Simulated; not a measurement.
# Mn4Ge4Y4, PBE: a self-consistent calculation at fixed positions

Program: an electronic-structure code (development build), plane waves with its own PAW datasets. The cell is a known structure type with other elements put in, then strained and with its atoms displaced. It was generated, and needn't be a real material.

## Input

Lengths are in Å, energies in eV and positions fractional. Keys for the starting density, mixing and convergence are left out.

```yaml
crystal:
  lattice:
    - [6.988445, 0.038709, -0.017849]
    - [0.022603, 4.156264, 0.004165]
    - [-0.020646, 0.00825, 8.146571]
  atoms:
    - { symbol: Mn, position: [0.146598, 0.251586, 0.112767] }
    - { symbol: Mn, position: [0.398392, 0.713804, 0.583329] }
    - { symbol: Mn, position: [0.645768, 0.295558, 0.428374] }
    - { symbol: Mn, position: [0.856122, 0.754464, 0.948842] }
    - { symbol: Ge, position: [0.290779, 0.229964, 0.36976] }
    - { symbol: Ge, position: [0.222294, 0.78386, 0.894845] }
    - { symbol: Ge, position: [0.778138, 0.235328, 0.127998] }
    - { symbol: Ge, position: [0.708944, 0.780839, 0.6117] }
    - { symbol: "Y", position: [0.045118, 0.186885, 0.696927] }
    - { symbol: "Y", position: [0.486482, 0.778686, 0.164287] }
    - { symbol: "Y", position: [0.51987, 0.1748, 0.83466] }
    - { symbol: "Y", position: [0.956567, 0.744838, 0.296671] }
kpoints:
  mp_grid: { grid: [3, 4, 3], shift: [0.0, 0.5, 0.0] }
magnetization:
  spin_polarized: false
scf:
  occupations: { method: fermi_dirac }
  lower_state_search: "off"
hamiltonian:
  pseudopotentials: { kind: paw }
  xc: pbe
basis:
  ecutwfc: 420
```

## Result

- Free energy: -48170.8849 eV per cell, -4014.2404 eV per atom (its zero depends on the PAW datasets)
- Energy extrapolated to zero smearing: -48170.5328 eV per cell
- Valence electrons: 160
- k-points at the start of the run: 18
- Spin: not polarised

Electrons near each atom are the smooth valence density's integral over a sphere (radii in Å: Mn 1.40, Ge 1.40, Y 1.40). The spheres may overlap, only waves up to 11 Å⁻¹ are summed, and the values aren't ionic charges.

| Atom | Electrons |
|---|---|
| Mn 1 | 14.51 |
| Mn 2 | 14.45 |
| Mn 3 | 14.42 |
| Mn 4 | 14.39 |
| Ge 5 | 13.11 |
| Ge 6 | 13.17 |
| Ge 7 | 13.26 |
| Ge 8 | 13.25 |
| Y 9 | 8.89 |
| Y 10 | 8.97 |
| Y 11 | 8.99 |
| Y 12 | 9.01 |

Long-wave Fourier components of the smooth valence density, as the integral over the cell of the density times exp(-iG·r), in electrons:

| h k l | d, Å | Re | Im |
|---|---|---|---|
| 0 0 1 | 8.146 | 3.61 | -6.47 |
| 1 0 0 | 6.988 | -5.33 | 2.88 |
| 1 0 -1 | 5.317 | 23.5 | 2.01 |
| 1 0 1 | 5.291 | 25.5 | -7.19 |
| 0 1 0 | 4.156 | 8.21 | 1.18 |
| 0 0 2 | 4.073 | 10.4 | -6.46 |
| 0 1 1 | 3.705 | -21.6 | 8.56 |
| 0 1 -1 | 3.699 | 35.3 | -2.55 |
| 1 1 0 | 3.589 | -2.50 | -4.03 |
| 1 -1 0 | 3.555 | 6.54 | 0.56 |
| 1 0 -2 | 3.527 | -16.2 | 7.82 |
| 1 0 2 | 3.511 | 4.42 | 6.81 |
| 2 0 0 | 3.494 | -20.9 | -0.57 |
| 1 1 -1 | 3.286 | -3.27 | -0.54 |

This state isn't known to be the ground state. Spin polarisation was switched off, and a magnetic state may lie much lower.
